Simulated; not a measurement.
# F, B3LYP: a self-consistent calculation at fixed positions

Program: an electronic-structure code (development build), plane waves with its own PAW datasets. The system is an isolated atom, molecule or cluster in a periodic box.

## Input

Lengths are in Å, energies in eV and positions fractional. Keys for the starting density, mixing and convergence are left out.

```yaml
crystal:
  lattice:
    - [10.042457, 0.0, 0.0]
    - [0.0, 10.042457, 0.0]
    - [0.0, 0.0, 10.042457]
  atoms:
    - { symbol: F, position: [0.5, 0.5, 0.5], spin: 1.0 }
kpoints:
  mp_grid: { grid: [1, 1, 1], shift: [0, 0, 0] }
magnetization:
  spin_polarized: true
scf:
  occupations: { method: fermi_dirac }
hamiltonian:
  pseudopotentials: { kind: paw }
  xc: b3lyp
basis:
  ecutwfc: 420
```

## Result

- Free energy: -807.1559 eV per cell, -807.1559 eV per atom (its zero depends on the PAW datasets)
- Energy extrapolated to zero smearing: -807.1559 eV per cell
- Valence electrons: 7
- k-points at the start of the run: 1
- Spin: collinear
- Total spin moment of the cell: about 1.0 μB

Electrons near each atom are the smooth valence density's integral over a sphere (radii in Å: F 0.96). The spheres may overlap, only waves up to 11 Å⁻¹ are summed, and the values aren't ionic charges. The spin moments are the program's own, from other spheres that don't overlap.

| Atom | Electrons | Spin moment, μB |
|---|---|---|
| F 1 | 6.25 | 1.00 |

Long-wave Fourier components of the smooth valence density, as its integral over the cell times exp(-iG·r), in electrons:

| h k l | d, Å | Re | Im |
|---|---|---|---|
| 0 0 1 | 10.043 | -6.81 | 0.00 |
| 0 1 0 | 10.043 | -6.81 | 0.00 |
| 1 0 0 | 10.043 | -6.81 | 0.00 |
| 0 1 1 | 7.101 | 6.61 | 0.00 |
| 0 1 -1 | 7.101 | 6.64 | 0.00 |
| 1 0 1 | 7.101 | 6.66 | 0.00 |
| 1 0 -1 | 7.101 | 6.61 | 0.00 |
| 1 1 0 | 7.101 | 6.61 | 0.00 |
| 1 -1 0 | 7.101 | 6.65 | 0.00 |
| 1 1 1 | 5.798 | -6.45 | 0.00 |
| 1 1 -1 | 5.798 | -6.43 | 0.00 |
| 1 -1 1 | 5.798 | -6.52 | 0.00 |
| 1 -1 -1 | 5.798 | -6.43 | 0.00 |
| 0 0 2 | 5.021 | 6.30 | 0.00 |

This state isn't known to be the ground state.
